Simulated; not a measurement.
# TeNa2, r2SCAN: a self-consistent calculation at fixed positions

Program: an electronic-structure code (development build), plane waves with its own PAW datasets. The cell matches entry 1538741 of the Crystallography Open Database, at 1.036 times its volume per atom.

## Input

Lengths are in Å, energies in eV and positions fractional. Keys for the starting density, mixing and convergence are left out.

```yaml
crystal:
  lattice:
    - [0.0, 3.708788, 3.708788]
    - [3.708788, 0.0, 3.708788]
    - [3.708788, 3.708788, 0.0]
  atoms:
    - { symbol: Te, position: [0.0, 0.0, 0.0] }
    - { symbol: Na, position: [0.25, 0.25, 0.25] }
    - { symbol: Na, position: [0.75, 0.75, 0.75] }
kpoints:
  mp_grid: { grid: [4, 4, 4], shift: [0.0, 0.0, 0.0] }
magnetization:
  spin_polarized: false
scf:
  occupations: { method: methfessel_paxton, width: 0.0535 }
  lower_state_search: "off"
hamiltonian:
  pseudopotentials: { kind: paw }
  xc: r2scan
basis:
  ecutwfc: 500
```

## Result

- Free energy: -9975.4113 eV per cell, -3325.1371 eV per atom (its zero depends on the PAW datasets)
- Energy extrapolated to zero smearing: -9975.4113 eV per cell
- Valence electrons: 34
- k-points at the start of the run: 8
- Spin: not polarised

Electrons near each atom are the smooth valence density's integral over a sphere (radii in Å: Te 1.40, Na 1.40). The spheres may overlap, only waves up to 11 Å⁻¹ are summed, and the values aren't ionic charges.

| Atom | Electrons |
|---|---|
| Te 1 | 14.18 |
| Na 2 | 8.20 |
| Na 3 | 8.20 |

Long-wave Fourier components of the smooth valence density, as its integral over the cell times exp(-iG·r), in electrons:

| h k l | d, Å | Re | Im |
|---|---|---|---|
| 0 0 1 | 4.282 | 12.2 | 0.00 |
| 0 1 0 | 4.282 | 12.2 | 0.00 |
| 1 0 0 | 4.282 | 12.2 | 0.00 |
| 1 1 1 | 4.282 | 12.2 | 0.00 |
| 0 1 1 | 3.709 | -3.17 | 0.00 |
| 1 0 1 | 3.709 | -3.17 | 0.00 |
| 1 1 0 | 3.709 | -3.17 | 0.00 |
| 0 1 -1 | 2.623 | 20.7 | 0.00 |
| 1 0 -1 | 2.623 | 20.7 | 0.00 |
| 1 1 2 | 2.623 | 20.7 | 0.00 |
| 1 2 1 | 2.623 | 20.7 | 0.00 |
| 1 -1 0 | 2.623 | 20.7 | 0.00 |
| 2 1 1 | 2.623 | 20.7 | 0.00 |
| 0 1 2 | 2.236 | 6.78 | 0.00 |

This state isn't known to be the ground state.
